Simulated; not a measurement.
# Ag4Y2, HSE06: a self-consistent calculation at fixed positions

Program: an electronic-structure code (development build), plane waves with its own PAW datasets. The cell is a known structure type with other elements put in, then strained and with its atoms displaced. It was generated, and needn't be a real material.

## Input

Lengths are in Å, energies in eV and positions fractional. Keys for the starting density, mixing and convergence are left out.

```yaml
crystal:
  lattice:
    - [4.238658, -0.008441, 0.005628]
    - [2.134597, -7.59197, 0.014233]
    - [-0.005504, 0.006174, -4.141432]
  atoms:
    - { symbol: Ag, position: [0.460356, 0.134774, 0.736239] }
    - { symbol: Ag, position: [0.582088, 0.842742, 0.265548] }
    - { symbol: "Y", position: [0.081838, 0.791189, 0.764292] }
    - { symbol: "Y", position: [0.892566, 0.195375, 0.220826] }
    - { symbol: Ag, position: [0.756838, 0.498588, 0.738206] }
    - { symbol: Ag, position: [0.262988, 0.488744, 0.255607] }
kpoints:
  mp_grid: { grid: [3, 2, 3], shift: [0, 0, 0] }
magnetization:
  spin_polarized: false
scf:
  occupations: { method: fermi_dirac, width: 0.0167 }
hamiltonian:
  pseudopotentials: { kind: paw }
  xc: hse06
basis:
  ecutwfc: 420
```

## Result

The hybrid ran on the mesh above. Its free energy and density were then corrected to a 5×3×4 mesh, by adding the change that a PBE run showed between the two meshes.

- Free energy: -38078.0131 eV per cell, -6346.3355 eV per atom (its zero depends on the PAW datasets)
- Valence electrons: 98
- k-points at the start of the run: 10
- Spin: not polarised

Electrons near each atom are the smooth valence density's integral over a sphere (radii in Å: Ag 1.40, Y 1.40). The spheres may overlap, only waves up to 11 Å⁻¹ are summed, and the values aren't ionic charges.

| Atom | Electrons |
|---|---|
| Ag 1 | 18.15 |
| Ag 2 | 18.14 |
| Y 3 | 8.78 |
| Y 4 | 8.77 |
| Ag 5 | 18.08 |
| Ag 6 | 18.08 |

Long-wave Fourier components of the smooth valence density, as the integral over the cell of the density times exp(-iG·r), in electrons:

| h k l | d, Å | Re | Im |
|---|---|---|---|
| 0 1 0 | 7.588 | -8.25 | 0.35 |
| 0 0 1 | 4.141 | -2.55 | 0.08 |
| 1 1 0 | 4.087 | -15.5 | 3.01 |
| 1 0 0 | 4.078 | -16.8 | 4.72 |
| 0 2 0 | 3.794 | 10.8 | 0.34 |
| 0 1 -1 | 3.640 | -9.37 | -1.86 |
| 0 1 1 | 3.631 | 10.4 | 0.40 |
| 1 2 0 | 3.255 | -6.07 | -0.67 |
| 1 -1 0 | 3.243 | -8.90 | 1.21 |
| 1 1 -1 | 2.914 | -2.99 | 0.75 |
| 1 0 -1 | 2.908 | 13.2 | -1.26 |
| 1 1 1 | 2.904 | 9.05 | -0.20 |
| 1 0 1 | 2.903 | -6.86 | 0.33 |
| 0 2 -1 | 2.802 | -20.7 | -3.30 |

This state isn't known to be the ground state.
